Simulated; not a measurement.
# OH3Ba2, PBE: a self-consistent calculation at fixed positions

Program: an electronic-structure code (development build), plane waves with its own PAW datasets. The cell is a slab in vacuum. It was generated, and needn't be a real material.

## Input

Lengths are in Å, energies in eV and positions fractional. Keys for the starting density, mixing and convergence are left out.

```yaml
crystal:
  lattice:
    - [4.254542, 0.0, 0.0]
    - [1.961411, 3.635981, 0.0]
    - [0.0, 0.0, 18.138837]
  atoms:
    - { symbol: O, position: [0.937265, 0.060518, 0.061826] }
    - { symbol: H, position: [0.416686, 0.204837, 0.319533] }
    - { symbol: H, position: [0.719278, 0.641109, 0.200016] }
    - { symbol: H, position: [0.060201, 0.96044, 0.253795] }
    - { symbol: Ba, position: [0.355829, 0.300445, 0.173412] }
    - { symbol: Ba, position: [0.767739, 0.618794, 0.339825] }
kpoints:
  mp_grid: { grid: [5, 5, 1], shift: [0.5, 0.0, 0.0] }
magnetization:
  spin_polarized: false
scf:
  occupations: { method: fermi_dirac }
  lower_state_search: "off"
hamiltonian:
  pseudopotentials: { kind: paw }
  xc: pbe
basis:
  ecutwfc: 420
```

## Result

- Free energy: -12512.5023 eV per cell, -2085.4170 eV per atom (its zero depends on the PAW datasets)
- Energy extrapolated to zero smearing: -12512.3688 eV per cell
- Valence electrons: 29
- k-points at the start of the run: 13
- Spin: not polarised

Electrons near each atom are the smooth valence density's integral over a sphere (radii in Å: O 0.95, H 0.66, Ba 1.40). The spheres may overlap, only waves up to 11 Å⁻¹ are summed, and the values aren't ionic charges.

| Atom | Electrons |
|---|---|
| O 1 | 5.24 |
| H 2 | 0.68 |
| H 3 | 0.67 |
| H 4 | 0.61 |
| Ba 5 | 7.36 |
| Ba 6 | 7.42 |

Long-wave Fourier components of the smooth valence density, as its integral over the cell times exp(-iG·r), in electrons:

| h k l | d, Å | Re | Im |
|---|---|---|---|
| 0 0 1 | 18.139 | 4.91 | -21.8 |
| 0 0 2 | 9.069 | -6.96 | -3.15 |
| 0 0 3 | 6.046 | 2.70 | -3.09 |
| 0 0 4 | 4.535 | -4.50 | -4.61 |
| 1 0 0 | 3.744 | 2.02 | 3.07 |
| 1 0 1 | 3.667 | 4.43 | -1.48 |
| 1 0 -1 | 3.667 | 1.39 | -2.39 |
| 0 1 0 | 3.636 | 0.24 | -3.09 |
| 0 0 5 | 3.628 | -0.02 | 3.00 |
| 1 1 0 | 3.599 | -1.48 | 0.70 |
| 0 1 1 | 3.565 | 3.20 | -2.86 |
| 0 1 -1 | 3.565 | 6.90 | -6.48 |
| 1 1 1 | 3.530 | 5.92 | 6.30 |
| 1 1 -1 | 3.530 | 4.62 | -0.63 |

This state isn't known to be the ground state.
